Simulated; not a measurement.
# Ti5Al2, PBE: a self-consistent calculation at fixed positions

Program: an electronic-structure code (development build), plane waves with its own PAW datasets. The cell is a crystal's, with a point defect. It was generated, and needn't be a real material.

## Input

Lengths are in Å, energies in eV and positions fractional. Keys for the starting density, mixing and convergence are left out.

```yaml
crystal:
  lattice:
    - [2.769715, 5.005783, 0.046631]
    - [-2.780049, 5.011749, 0.096373]
    - [-0.040249, 0.066807, 4.577107]
  atoms:
    - { symbol: Ti, position: [0.662577, 0.152975, 0.767312] }
    - { symbol: Ti, position: [0.81246, 0.837752, 0.241076] }
    - { symbol: Ti, position: [0.169214, 0.651223, 0.755277] }
    - { symbol: Ti, position: [0.337786, 0.840379, 0.248013] }
    - { symbol: Ti, position: [0.183148, 0.153683, 0.7386] }
    - { symbol: Al, position: [0.318929, 0.33736, 0.252874] }
    - { symbol: Al, position: [0.65631, 0.676798, 0.736601] }
kpoints:
  mp_grid: { grid: [4, 4, 4], shift: [0.0, 0.0, 0.0] }
magnetization:
  spin_polarized: false
scf:
  occupations: { method: fermi_dirac }
  lower_state_search: "off"
hamiltonian:
  pseudopotentials: { kind: paw }
  xc: pbe
basis:
  ecutwfc: 420
```

## Result

- Free energy: -13572.9294 eV per cell, -1938.9899 eV per atom (its zero depends on the PAW datasets)
- Energy extrapolated to zero smearing: -13572.7689 eV per cell
- Valence electrons: 66
- k-points at the start of the run: 36
- Spin: not polarised

Electrons near each atom are the smooth valence density's integral over a sphere (radii in Å: Ti 1.40, Al 1.40). The spheres may overlap, only waves up to 11 Å⁻¹ are summed, and the values aren't ionic charges.

| Atom | Electrons |
|---|---|
| Ti 1 | 10.96 |
| Ti 2 | 10.97 |
| Ti 3 | 11.04 |
| Ti 4 | 10.92 |
| Ti 5 | 10.97 |
| Al 6 | 2.33 |
| Al 7 | 2.33 |

Long-wave Fourier components of the smooth valence density, as its integral over the cell times exp(-iG·r), in electrons:

| h k l | d, Å | Re | Im |
|---|---|---|---|
| 1 1 0 | 5.007 | -0.29 | 8.56 |
| 0 1 0 | 4.857 | 14.1 | 8.50 |
| 1 0 0 | 4.850 | 0.59 | -8.51 |
| 0 0 1 | 4.575 | 1.16 | 9.39 |
| 1 1 1 | 3.427 | -6.48 | 5.56 |
| 0 1 1 | 3.381 | 18.8 | -3.50 |
| 1 0 -1 | 3.331 | -7.07 | -2.57 |
| 1 1 -1 | 3.330 | 7.62 | -1.73 |
| 1 0 1 | 3.326 | 6.29 | 5.20 |
| 0 1 -1 | 3.282 | -17.9 | 4.19 |
| 1 2 0 | 2.863 | -6.25 | -1.60 |
| 2 1 0 | 2.858 | -19.6 | -0.41 |
| 1 -1 0 | 2.775 | -6.33 | 0.91 |
| 2 2 0 | 2.504 | -16.9 | 3.95 |

This state isn't known to be the ground state.
